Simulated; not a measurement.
# Rh5CaAs4Ir, r2SCAN: a self-consistent calculation at fixed positions

Program: an electronic-structure code (development build), plane waves with its own PAW datasets. The cell is a crystal's, with a point defect. It was generated, and needn't be a real material.

## Input

Lengths are in Å, energies in eV and positions fractional. Keys for the starting density, mixing and convergence are left out.

```yaml
crystal:
  lattice:
    - [7.092778, 0.142858, 0.091578]
    - [-3.42267, 6.002153, 0.035979]
    - [0.047754, 0.049234, 3.606821]
  atoms:
    - { symbol: Rh, position: [0.543113, 0.480752, 0.945185] }
    - { symbol: Rh, position: [0.912188, 0.4914, 0.035634] }
    - { symbol: Rh, position: [0.509579, 0.035251, 0.987278] }
    - { symbol: Ca, position: [0.97779, 0.956363, 0.950525] }
    - { symbol: As, position: [0.778906, 0.213964, 0.471514] }
    - { symbol: As, position: [0.411584, 0.21728, 0.444358] }
    - { symbol: As, position: [0.816155, 0.631477, 0.460673] }
    - { symbol: As, position: [0.339676, 0.638496, 0.008523] }
    - { symbol: Rh, position: [0.264211, 0.79861, 0.461272] }
    - { symbol: Ir, position: [0.589264, 0.777921, 0.556947] }
    - { symbol: Rh, position: [0.234277, 0.417177, 0.562302] }
kpoints:
  mp_grid: { grid: [3, 3, 5], shift: [0.0, 0.5, 0.0] }
magnetization:
  spin_polarized: false
scf:
  occupations: { method: cold, width: 0.0578 }
  lower_state_search: "off"
hamiltonian:
  pseudopotentials: { kind: paw }
  xc: r2scan
basis:
  ecutwfc: 500
```

## Result

- Free energy: -65302.6663 eV per cell, -5936.6060 eV per atom (its zero depends on the PAW datasets)
- Energy extrapolated to zero smearing: -65302.6660 eV per cell
- Valence electrons: 172
- k-points at the start of the run: 23
- Spin: not polarised

Electrons near each atom are the smooth valence density's integral over a sphere (radii in Å: Rh 1.40, Ca 1.40, As 1.40, Ir 1.40). The spheres may overlap, only waves up to 11 Å⁻¹ are summed, and the values aren't ionic charges.

| Atom | Electrons |
|---|---|
| Rh 1 | 17.29 |
| Rh 2 | 16.97 |
| Rh 3 | 16.94 |
| Ca 4 | 8.67 |
| As 5 | 14.57 |
| As 6 | 14.84 |
| As 7 | 15.32 |
| As 8 | 16.13 |
| Rh 9 | 17.11 |
| Ir 10 | 16.92 |
| Rh 11 | 17.09 |

Long-wave Fourier components of the smooth valence density, as its integral over the cell times exp(-iG·r), in electrons:

| h k l | d, Å | Re | Im |
|---|---|---|---|
| 1 0 0 | 6.229 | -31.6 | -1.10 |
| 0 1 0 | 6.068 | -25.1 | 11.7 |
| 1 -1 0 | 6.016 | -15.2 | 0.96 |
| 0 0 1 | 3.605 | -13.5 | 1.08 |
| 1 1 0 | 3.575 | -3.56 | 0.40 |
| 2 -1 0 | 3.543 | 10.4 | -5.59 |
| 1 -2 0 | 3.454 | -5.47 | -2.84 |
| 1 0 1 | 3.170 | -0.04 | -2.33 |
| 0 1 1 | 3.136 | -7.10 | 0.73 |
| 2 0 0 | 3.115 | -2.76 | 24.8 |
| 1 -1 1 | 3.104 | -15.4 | 8.24 |
| 1 -1 -1 | 3.081 | 7.76 | -15.5 |
| 1 0 -1 | 3.073 | -2.82 | 8.25 |
| 0 1 -1 | 3.064 | -3.38 | 3.91 |

This state isn't known to be the ground state.
